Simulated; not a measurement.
# C2Ni2Nd, B3LYP: a self-consistent calculation at fixed positions

Program: an electronic-structure code (development build), plane waves with its own PAW datasets. The cell is a known structure type with other elements put in, at an estimated volume. It was generated, and needn't be a real material.

## Input

Lengths are in Å, energies in eV and positions fractional. Keys for the starting density, mixing and convergence are left out.

```yaml
crystal:
  lattice:
    - [0.0, 3.633554, 0.0]
    - [3.633554, 0.0, 0.0]
    - [1.816777, 1.816777, -4.498283]
  atoms:
    - { symbol: C, position: [0.375, 0.375, 0.25] }
    - { symbol: C, position: [0.625, 0.625, 0.75] }
    - { symbol: Ni, position: [0.75, 0.25, 0.5] }
    - { symbol: Ni, position: [0.25, 0.75, 0.5] }
    - { symbol: Nd, position: [0.0, 0.0, 0.0] }
kpoints:
  mp_grid: { grid: [3, 3, 3], shift: [0, 0, 0] }
magnetization:
  spin_polarized: false
scf:
  occupations: { method: gaussian, width: 0.289 }
hamiltonian:
  pseudopotentials: { kind: paw }
  xc: b3lyp
basis:
  ecutwfc: 420
```

## Result

The hybrid ran on the mesh above. Its free energy and density were then corrected to a 5×5×4 mesh, by adding the change that a BLYP run showed between the two meshes.

- Free energy: -19535.1135 eV per cell, -3907.0227 eV per atom (its zero depends on the PAW datasets)
- Valence electrons: 58
- Spin: not polarised

Electrons near each atom are the smooth valence density's integral over a sphere (radii in Å: C 1.06, Ni 1.38, Nd 1.40). The spheres may overlap, only waves up to 11 Å⁻¹ are summed, and the values aren't ionic charges.

| Atom | Electrons |
|---|---|
| C 1 | 3.57 |
| C 2 | 3.57 |
| Ni 3 | 18.16 |
| Ni 4 | 18.16 |
| Nd 5 | 11.58 |

Long-wave Fourier components of the smooth valence density, as its integral over the cell times exp(-iG·r), in electrons:

| h k l | d, Å | Re | Im |
|---|---|---|---|
| 0 0 1 | 4.498 | -21.9 | 0.00 |
| 0 1 0 | 3.369 | 3.76 | 0.00 |
| 1 0 0 | 3.369 | 3.75 | 0.00 |
| 0 1 1 | 3.369 | 3.77 | 0.00 |
| 1 0 1 | 3.369 | 3.75 | 0.00 |
| 1 1 1 | 2.569 | -16.2 | 0.00 |
| 1 -1 0 | 2.569 | -16.2 | 0.00 |
| 0 1 2 | 2.313 | 6.59 | 0.00 |
| 0 1 -1 | 2.313 | 6.57 | 0.00 |
| 1 0 2 | 2.313 | 6.54 | 0.00 |
| 1 0 -1 | 2.313 | 6.54 | 0.00 |
| 0 0 2 | 2.249 | 23.9 | 0.00 |
| 1 1 0 | 2.231 | 27.0 | 0.00 |
| 1 1 2 | 2.231 | 26.9 | 0.00 |

A later search on this cell and these settings reached a lower state, so the state above isn't the ground state.
